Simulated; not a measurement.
# Se8P2In2, PBE: a self-consistent calculation at fixed positions

Program: an electronic-structure code (development build), plane waves with its own PAW datasets. The cell is disordered. It was generated, and needn't be a real material.

## Input

Lengths are in Å, energies in eV and positions fractional. Keys for the starting density, mixing and convergence are left out.

```yaml
crystal:
  lattice:
    - [6.509863, -1.460645, 0.023759]
    - [0.84054, 6.239925, -0.087181]
    - [0.291646, 0.266456, 7.082465]
  atoms:
    - { symbol: Se, position: [0.014647, 0.529364, 0.398562] }
    - { symbol: Se, position: [0.09567, 0.911598, 0.613972] }
    - { symbol: Se, position: [0.405393, 0.50235, 0.210492] }
    - { symbol: Se, position: [0.458393, 0.917762, 0.373743] }
    - { symbol: P, position: [0.900268, 0.101212, 0.911375] }
    - { symbol: P, position: [0.727655, 0.245194, 0.232558] }
    - { symbol: In, position: [0.159823, 0.471299, 0.78687] }
    - { symbol: In, position: [0.822589, 0.666768, 0.047663] }
    - { symbol: Se, position: [0.11902, 0.128753, 0.245221] }
    - { symbol: Se, position: [0.582201, 0.690156, 0.697088] }
    - { symbol: Se, position: [0.536763, 0.271822, 0.883884] }
    - { symbol: Se, position: [0.313015, 0.868921, 0.979167] }
kpoints:
  mp_grid: { grid: [3, 3, 3], shift: [0.5, 0.5, 0.0] }
magnetization:
  spin_polarized: false
scf:
  occupations: { method: fermi_dirac }
  lower_state_search: "off"
hamiltonian:
  pseudopotentials: { kind: paw }
  xc: pbe
basis:
  ecutwfc: 420
```

## Result

- Free energy: -56455.3194 eV per cell, -4704.6100 eV per atom (its zero depends on the PAW datasets)
- Energy extrapolated to zero smearing: -56455.1889 eV per cell
- Valence electrons: 164
- k-points at the start of the run: 14
- Spin: not polarised

Electrons near each atom are the smooth valence density's integral over a sphere (radii in Å: Se 1.40, P 1.39, In 1.40). The spheres may overlap, only waves up to 11 Å⁻¹ are summed, and the values aren't ionic charges.

| Atom | Electrons |
|---|---|
| Se 1 | 14.76 |
| Se 2 | 14.74 |
| Se 3 | 14.72 |
| Se 4 | 14.69 |
| P 5 | 4.08 |
| P 6 | 4.06 |
| In 7 | 11.32 |
| In 8 | 11.32 |
| Se 9 | 14.73 |
| Se 10 | 14.72 |
| Se 11 | 14.75 |
| Se 12 | 14.71 |

Long-wave Fourier components of the smooth valence density, as its integral over the cell times exp(-iG·r), in electrons:

| h k l | d, Å | Re | Im |
|---|---|---|---|
| 0 0 1 | 7.085 | 9.05 | -6.96 |
| 1 0 0 | 6.642 | -7.65 | -27.3 |
| 0 1 0 | 6.270 | -4.62 | 18.3 |
| 1 0 1 | 4.941 | -24.1 | -1.52 |
| 1 -1 0 | 4.774 | -0.34 | -7.51 |
| 0 1 1 | 4.772 | -14.9 | -11.3 |
| 1 0 -1 | 4.756 | -7.62 | 8.68 |
| 0 1 -1 | 4.622 | 5.24 | -9.67 |
| 1 1 0 | 4.372 | 0.28 | -17.8 |
| 1 -1 1 | 3.964 | 12.5 | -8.05 |
| 1 -1 -1 | 3.954 | 0.29 | -12.2 |
| 1 1 1 | 3.802 | 0.06 | 16.3 |
| 1 1 -1 | 3.644 | 20.2 | -1.34 |
| 0 0 2 | 3.543 | -15.7 | 13.2 |

This state isn't known to be the ground state.
